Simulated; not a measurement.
# Li6Pr2Pb4, PBE: a self-consistent calculation at fixed positions

Program: an electronic-structure code (development build), plane waves with its own PAW datasets. The cell is a known structure type with other elements put in, at an estimated volume. It was generated, and needn't be a real material.

## Input

Lengths are in Å, energies in eV and positions fractional. Keys for the starting density, mixing and convergence are left out.

```yaml
crystal:
  lattice:
    - [4.57692129, 0.0, 0.0]
    - [-2.28846065, 3.9637314, 0.0]
    - [0.0, 0.0, 14.52311364]
  atoms:
    - { symbol: Li, position: [0.3333, 0.6667, 0.3215], spin: 0.0 }
    - { symbol: Li, position: [0.3333, 0.6667, 0.8215], spin: 0.0 }
    - { symbol: Li, position: [0.6667, 0.3333, 0.1785], spin: 0.0 }
    - { symbol: Li, position: [0.6667, 0.3333, 0.6785], spin: 0.0 }
    - { symbol: Li, position: [0.0, 0.0, 0.25], spin: 0.0 }
    - { symbol: Li, position: [0.0, 0.0, 0.75], spin: 0.0 }
    - { symbol: Pr, position: [0.0, 0.0, 0.0], spin: 2.0 }
    - { symbol: Pr, position: [0.0, 0.0, 0.5], spin: 2.0 }
    - { symbol: Pb, position: [0.3333, 0.6667, 0.12306], spin: 0.0 }
    - { symbol: Pb, position: [0.3333, 0.6667, 0.62306], spin: 0.0 }
    - { symbol: Pb, position: [0.6667, 0.3333, 0.37694], spin: 0.0 }
    - { symbol: Pb, position: [0.6667, 0.3333, 0.87694], spin: 0.0 }
kpoints:
  mp_grid: { grid: [5, 5, 2], shift: [0.0, 0.0, 0.0] }
magnetization:
  spin_polarized: true
scf:
  occupations: { method: gaussian, width: 0.0605 }
hamiltonian:
  pseudopotentials: { kind: paw }
  xc: pbe
basis:
  ecutwfc: 420
```

## Result

- Free energy: -62727.0448 eV per cell, -5227.2537 eV per atom (its zero depends on the PAW datasets)
- Energy extrapolated to zero smearing: -62727.0329 eV per cell
- Valence electrons: 100
- k-points at the start of the run: 26 (the crystal's symmetry wasn't imposed)
- Spin: collinear
- Total spin moment of the cell: about 4.5 μB

Electrons near each atom are the smooth valence density's integral over a sphere (radii in Å: Li 1.40, Pr 1.40, Pb 1.40). The spheres may overlap, only waves up to 11 Å⁻¹ are summed, and the values aren't ionic charges. The spin moments are the program's own, from other spheres that don't overlap.

| Atom | Electrons | Spin moment, μB |
|---|---|---|
| Li 1 | 2.80 | -0.01 |
| Li 2 | 2.80 | -0.01 |
| Li 3 | 2.80 | -0.01 |
| Li 4 | 2.80 | -0.01 |
| Li 5 | 2.60 | -0.01 |
| Li 6 | 2.60 | -0.01 |
| Pr 7 | 10.45 | 2.10 |
| Pr 8 | 10.45 | 2.10 |
| Pb 9 | 12.21 | 0.01 |
| Pb 10 | 12.21 | 0.01 |
| Pb 11 | 12.21 | 0.01 |
| Pb 12 | 12.21 | 0.01 |

Long-wave Fourier components of the smooth valence density, as its integral over the cell times exp(-iG·r), in electrons:

| h k l | d, Å | Re | Im |
|---|---|---|---|
| 0 0 2 | 7.262 | 11.2 | 0.00 |
| 0 1 0 | 3.964 | -3.76 | 0.00 |
| 1 -1 0 | 3.964 | -3.79 | 0.00 |
| 1 0 0 | 3.964 | -3.76 | 0.00 |
| 0 0 4 | 3.631 | -19.5 | 0.00 |
| 0 1 2 | 3.479 | 35.9 | 0.00 |
| 0 1 -2 | 3.479 | -12.9 | 0.00 |
| 1 -1 2 | 3.479 | 35.9 | 0.00 |
| 1 -1 -2 | 3.479 | -12.9 | 0.00 |
| 1 0 2 | 3.479 | -12.9 | 0.00 |
| 1 0 -2 | 3.479 | 35.9 | 0.00 |
| 0 1 4 | 2.677 | 33.7 | 0.00 |
| 0 1 -4 | 2.677 | 19.7 | 0.00 |
| 1 -1 4 | 2.677 | 33.7 | 0.00 |

This state isn't known to be the ground state. An open f shell has many self-consistent states, and a run often ends in a higher one.
